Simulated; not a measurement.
# Eu4, a composed functional: a self-consistent calculation at fixed positions

Program: an electronic-structure code (development build), plane waves with its own PAW datasets. The cell is strained, with displaced atoms. It was generated, and needn't be a real material.

## Input

Lengths are in Å, energies in eV and positions fractional. Keys for the starting density, mixing and convergence are left out.

```yaml
crystal:
  lattice:
    - [-0.140302, 4.682828, 4.456946]
    - [6.827815, -2.531141, 2.207747]
    - [2.176476, 2.241646, -2.198856]
  atoms:
    - { symbol: Eu, position: [0.988794, 0.98628, 0.984451], spin: 7.0 }
    - { symbol: Eu, position: [0.996839, 0.510154, 0.488564], spin: 7.0 }
    - { symbol: Eu, position: [0.490852, 0.243339, 0.248173], spin: 7.0 }
    - { symbol: Eu, position: [0.498711, 0.748531, 0.742071], spin: 7.0 }
kpoints:
  mp_grid: { grid: [2, 1, 3], shift: [0, 0, 0] }
magnetization:
  spin_polarized: true
scf:
  occupations: { method: fermi_dirac }
hamiltonian:
  pseudopotentials: { kind: paw }
  xc: { exchange: pbesol, correlation: pbesol, exx: { coeff: 0.293 } }
basis:
  ecutwfc: 420
```

## Result

The hybrid ran on the mesh above. Its free energy and density were then corrected to a 3×3×5 mesh, by adding the change that a PBEsol run showed between the two meshes.

- Free energy: -34794.5888 eV per cell, -8698.6472 eV per atom (its zero depends on the PAW datasets)
- Valence electrons: 68
- k-points at the start of the run: 4
- Spin: collinear
- Total spin moment of the cell: about 29.8 μB

Electrons near each atom are the smooth valence density's integral over a sphere (radii in Å: Eu 1.40). The spheres may overlap, only waves up to 11 Å⁻¹ are summed, and the values aren't ionic charges. The spin moments are the program's own, from other spheres that don't overlap.

| Atom | Electrons | Spin moment, μB |
|---|---|---|
| Eu 1 | 14.80 | 7.30 |
| Eu 2 | 14.80 | 7.31 |
| Eu 3 | 14.79 | 7.29 |
| Eu 4 | 14.80 | 7.31 |

Long-wave Fourier components of the smooth valence density, as its integral over the cell times exp(-iG·r), in electrons:

| h k l | d, Å | Re | Im |
|---|---|---|---|
| 0 1 0 | 7.509 | 0.48 | 2.31 |
| 1 0 0 | 6.452 | -0.01 | 0.37 |
| 1 -1 0 | 5.055 | 0.27 | -1.32 |
| 1 1 0 | 4.747 | -1.22 | 2.55 |
| 0 0 1 | 3.777 | -0.47 | 0.28 |
| 0 2 0 | 3.755 | -0.24 | -0.63 |
| 0 1 1 | 3.598 | -0.14 | 0.87 |
| 1 -2 0 | 3.338 | 42.2 | 0.09 |
| 1 0 1 | 3.296 | -0.22 | 0.79 |
| 2 0 0 | 3.226 | 41.2 | 3.22 |
| 1 0 -1 | 3.224 | 0.91 | 0.24 |
| 0 1 -1 | 3.187 | 40.7 | -1.60 |
| 1 2 0 | 3.159 | 40.3 | 3.06 |
| 1 -1 -1 | 3.151 | 40.5 | -1.51 |

A later search on this cell and these settings reached a state 61 meV per atom lower, so the state above isn't the ground state.
